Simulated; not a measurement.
# PrO3Ba, PBE +U with spin-orbit coupling: a self-consistent calculation at fixed positions

Program: an electronic-structure code (development build), plane waves with its own PAW datasets. The cell is a known structure type with other elements put in, at an estimated volume, with no exact symmetry. It was generated, and needn't be a real material.

## Input

Lengths are in Å, energies in eV and positions fractional. Keys for the starting density, mixing and convergence are left out.

```yaml
crystal:
  lattice:
    - [4.40222714, 0.0, 0.0]
    - [0.0, 4.40222714, 0.0]
    - [0.0, 0.0, 4.40222714]
  atoms:
    - { symbol: Pr, position: [0.993280722, 0.00683484, 0.007489297] }
    - { symbol: O, position: [0.481790316, 0.019678258, 0.99940492] }
    - { symbol: O, position: [0.010139389, 0.508174524, 0.979813848] }
    - { symbol: O, position: [0.007728227, 0.993912035, 0.487592828] }
    - { symbol: Ba, position: [0.50550543, 0.490076238, 0.505526663] }
kpoints:
  mp_grid: { grid: [4, 4, 4], shift: [0.5, 0.5, 0.5] }
magnetization:
  noncollinear: true
  spin_orbit: true
scf:
  occupations: { method: fermi_dirac }
hamiltonian:
  pseudopotentials: { kind: paw_fr }
  xc: pbe
  hubbard:
    projectors: all-electron-ortho-atomic
    sites: [{ species: Pr, l: f, u: 4.71, j: 0.36 }]
basis:
  ecutwfc: 420
```

## Result

- Free energy: -14602.3627 eV per cell, -2920.4725 eV per atom (its zero depends on the PAW datasets)
- Energy extrapolated to zero smearing: -14602.3190 eV per cell
- Valence electrons: 41
- k-points at the start of the run: 32
- Spin: spinor wavefunctions, with every site's spin moment under 0.01 μB

Electrons near each atom are the smooth valence density's integral over a sphere (radii in Å: Pr 1.40, O 0.95, Ba 1.40). The spheres may overlap, only waves up to 11 Å⁻¹ are summed, and the values aren't ionic charges.

| Atom | Electrons |
|---|---|
| Pr 1 | 10.79 |
| O 2 | 5.67 |
| O 3 | 5.67 |
| O 4 | 5.67 |
| Ba 5 | 7.31 |

Eigenvalues of the Hubbard occupation matrices (spin and orbital together):

- Pr 1 4f: 0.01 0.01 0.03 0.03 0.03 0.03 0.05 0.05 0.08 0.08 0.11 0.11 0.65 0.65

Long-wave Fourier components of the smooth valence density, as the integral over the cell of the density times exp(-iG·r), in electrons:

| h k l | d, Å | Re | Im |
|---|---|---|---|
| 0 0 1 | 4.402 | 8.03 | 0.09 |
| 0 1 0 | 4.402 | 7.98 | -0.90 |
| 1 0 0 | 4.402 | 8.07 | -0.68 |
| 0 1 1 | 3.113 | 4.80 | -1.89 |
| 0 1 -1 | 3.113 | 4.84 | 0.81 |
| 1 0 1 | 3.113 | 4.85 | -0.67 |
| 1 0 -1 | 3.113 | 4.79 | -0.28 |
| 1 1 0 | 3.113 | 4.84 | 0.64 |
| 1 -1 0 | 3.113 | 4.89 | -1.31 |
| 1 1 1 | 2.542 | -10.2 | -0.48 |
| 1 1 -1 | 2.542 | -10.0 | 1.43 |
| 1 -1 1 | 2.542 | -10.0 | -0.91 |
| 1 -1 -1 | 2.542 | -10.0 | 1.00 |
| 0 0 2 | 2.201 | 14.7 | 1.05 |

This state isn't known to be the ground state. An open f shell has many self-consistent states, and a run often ends in a higher one.
